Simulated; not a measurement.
# Ge2Zn2Sm4O8, a composed functional: a self-consistent calculation at fixed positions

Program: an electronic-structure code (development build), plane waves with its own PAW datasets. The cell is a known structure type with other elements put in, at an estimated volume. It was generated, and needn't be a real material.

## Input

Lengths are in Å, energies in eV and positions fractional. Keys for the starting density, mixing and convergence are left out.

```yaml
crystal:
  lattice:
    - [7.487998, 0.0, 0.0]
    - [0.0, 5.84291, 0.0]
    - [0.006427, 0.0, 5.577033]
  atoms:
    - { symbol: Ge, position: [0.2471, 0.68457, 0.0045] }
    - { symbol: Ge, position: [0.7471, 0.31543, 0.5045] }
    - { symbol: Zn, position: [0.0, 0.18611, 0.0] }
    - { symbol: Zn, position: [0.5, 0.81389, 0.5] }
    - { symbol: Sm, position: [0.2504, 0.3202, 0.4891] }
    - { symbol: Sm, position: [0.7504, 0.6798, 0.9891] }
    - { symbol: Sm, position: [0.9953, 0.8197, 0.4915] }
    - { symbol: Sm, position: [0.4953, 0.1803, 0.9915] }
    - { symbol: O, position: [0.222, 0.3841, 0.9235] }
    - { symbol: O, position: [0.722, 0.6159, 0.4235] }
    - { symbol: O, position: [0.2741, 0.7067, 0.33] }
    - { symbol: O, position: [0.7741, 0.2933, 0.83] }
    - { symbol: O, position: [0.0473, 0.8465, 0.9205] }
    - { symbol: O, position: [0.5473, 0.1535, 0.4205] }
    - { symbol: O, position: [0.4515, 0.7933, 0.8629] }
    - { symbol: O, position: [0.9515, 0.2067, 0.3629] }
kpoints:
  mp_grid: { grid: [3, 3, 3], shift: [0.5, 0.5, 0.5] }
magnetization:
  spin_polarized: false
scf:
  occupations: { method: fermi_dirac }
  lower_state_search: "off"
hamiltonian:
  pseudopotentials: { kind: paw }
  xc: { exchange: rpw86, correlation: pbe }
basis:
  ecutwfc: 420
```

## Result

- Free energy: -53147.9960 eV per cell, -3321.7497 eV per atom (its zero depends on the PAW datasets)
- Energy extrapolated to zero smearing: -53147.0278 eV per cell
- Valence electrons: 164
- k-points at the start of the run: 10
- Spin: not polarised

Electrons near each atom are the smooth valence density's integral over a sphere (radii in Å: Ge 1.40, Zn 1.40, Sm 1.40, O 0.95). The spheres may overlap, only waves up to 11 Å⁻¹ are summed, and the values aren't ionic charges.

| Atom | Electrons |
|---|---|
| Ge 1 | 14.31 |
| Ge 2 | 14.31 |
| Zn 3 | 11.49 |
| Zn 4 | 11.49 |
| Sm 5 | 13.82 |
| Sm 6 | 13.82 |
| Sm 7 | 13.85 |
| Sm 8 | 13.85 |
| O 9 | 5.73 |
| O 10 | 5.73 |
| O 11 | 5.74 |
| O 12 | 5.74 |
| O 13 | 5.72 |
| O 14 | 5.72 |
| O 15 | 5.73 |
| O 16 | 5.73 |

Long-wave Fourier components of the smooth valence density, as its integral over the cell times exp(-iG·r), in electrons:

| h k l | d, Å | Re | Im |
|---|---|---|---|
| 0 1 0 | 5.843 | -3.48 | 0.00 |
| 1 1 0 | 4.606 | 7.73 | -0.73 |
| 1 -1 0 | 4.606 | -7.73 | 0.73 |
| 1 0 1 | 4.475 | -0.95 | -10.9 |
| 1 0 -1 | 4.470 | 4.38 | -7.26 |
| 0 1 1 | 4.034 | 0.53 | 5.37 |
| 0 1 -1 | 4.034 | -0.53 | 5.37 |
| 2 0 0 | 3.744 | -5.04 | 0.19 |
| 1 1 1 | 3.553 | 1.29 | 1.89 |
| 1 -1 1 | 3.553 | 1.29 | 1.89 |
| 1 1 -1 | 3.550 | -1.00 | 3.35 |
| 1 -1 -1 | 3.550 | -1.00 | 3.35 |
| 2 1 0 | 3.152 | 45.4 | 0.80 |
| 2 -1 0 | 3.152 | 45.4 | 0.80 |

This state isn't known to be the ground state.
